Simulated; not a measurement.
# Ba2MnSeO6, r2SCAN with spin-orbit coupling: a self-consistent calculation at fixed positions

Program: an electronic-structure code (development build), plane waves with its own PAW datasets. The cell is a known structure type with other elements put in, at an estimated volume. It was generated, and needn't be a real material.

## Input

Lengths are in Å, energies in eV and positions fractional. Keys for the starting density, mixing and convergence are left out.

```yaml
crystal:
  lattice:
    - [0.0, 3.998377, 3.998377]
    - [3.998377, 0.0, 3.998377]
    - [3.998377, 3.998377, 0.0]
  atoms:
    - { symbol: Ba, position: [0.25, 0.25, 0.25] }
    - { symbol: Ba, position: [0.75, 0.75, 0.75] }
    - { symbol: Mn, position: [0.0, 0.0, 0.0] }
    - { symbol: Se, position: [0.5, 0.5, 0.5] }
    - { symbol: O, position: [0.73545, 0.26455, 0.26455] }
    - { symbol: O, position: [0.26455, 0.73545, 0.26455] }
    - { symbol: O, position: [0.26455, 0.73545, 0.73545] }
    - { symbol: O, position: [0.73545, 0.26455, 0.73545] }
    - { symbol: O, position: [0.26455, 0.26455, 0.73545] }
    - { symbol: O, position: [0.73545, 0.73545, 0.26455] }
kpoints:
  mp_grid: { grid: [4, 4, 4], shift: [0.0, 0.0, 0.0] }
magnetization:
  noncollinear: true
  spin_orbit: true
scf:
  occupations: { method: gaussian, width: 0.0112 }
hamiltonian:
  pseudopotentials: { kind: paw_fr }
  xc: r2scan
basis:
  ecutwfc: 500
```

## Result

- Free energy: -24692.3390 eV per cell, -2469.2339 eV per atom (its zero depends on the PAW datasets)
- Energy extrapolated to zero smearing: -24692.3382 eV per cell
- Valence electrons: 87
- k-points at the start of the run: 8
- Spin: spinor wavefunctions, with every site's spin moment under 0.01 μB

Electrons near each atom are the smooth valence density's integral over a sphere (radii in Å: Ba 1.40, Mn 1.40, Se 1.40, O 0.95). The spheres may overlap, only waves up to 11 Å⁻¹ are summed, and the values aren't ionic charges.

| Atom | Electrons |
|---|---|
| Ba 1 | 7.43 |
| Ba 2 | 7.43 |
| Mn 3 | 14.36 |
| Se 4 | 16.48 |
| O 5 | 5.72 |
| O 6 | 5.72 |
| O 7 | 5.72 |
| O 8 | 5.72 |
| O 9 | 5.72 |
| O 10 | 5.72 |

Long-wave Fourier components of the smooth valence density, as its integral over the cell times exp(-iG·r), in electrons:

| h k l | d, Å | Re | Im |
|---|---|---|---|
| 0 1 0 | 4.617 | -3.45 | 0.00 |
| 1 0 0 | 4.617 | -3.45 | 0.00 |
| 0 0 1 | 4.617 | -3.45 | 0.00 |
| 1 1 1 | 4.617 | -3.45 | 0.00 |
| 1 1 0 | 3.998 | 24.0 | 0.00 |
| 0 1 1 | 3.998 | 24.0 | 0.00 |
| 1 0 1 | 3.998 | 24.0 | 0.00 |
| 0 1 -1 | 2.827 | 17.7 | 0.00 |
| 1 0 -1 | 2.827 | 17.7 | 0.00 |
| 1 -1 0 | 2.827 | 17.7 | 0.00 |
| 1 2 1 | 2.827 | 17.7 | 0.00 |
| 2 1 1 | 2.827 | 17.7 | 0.00 |
| 1 1 2 | 2.827 | 17.7 | 0.00 |
| 0 2 1 | 2.411 | 0.46 | 0.00 |

A later search on this cell and these settings reached a state 359 meV per atom lower, so the state above isn't the ground state.
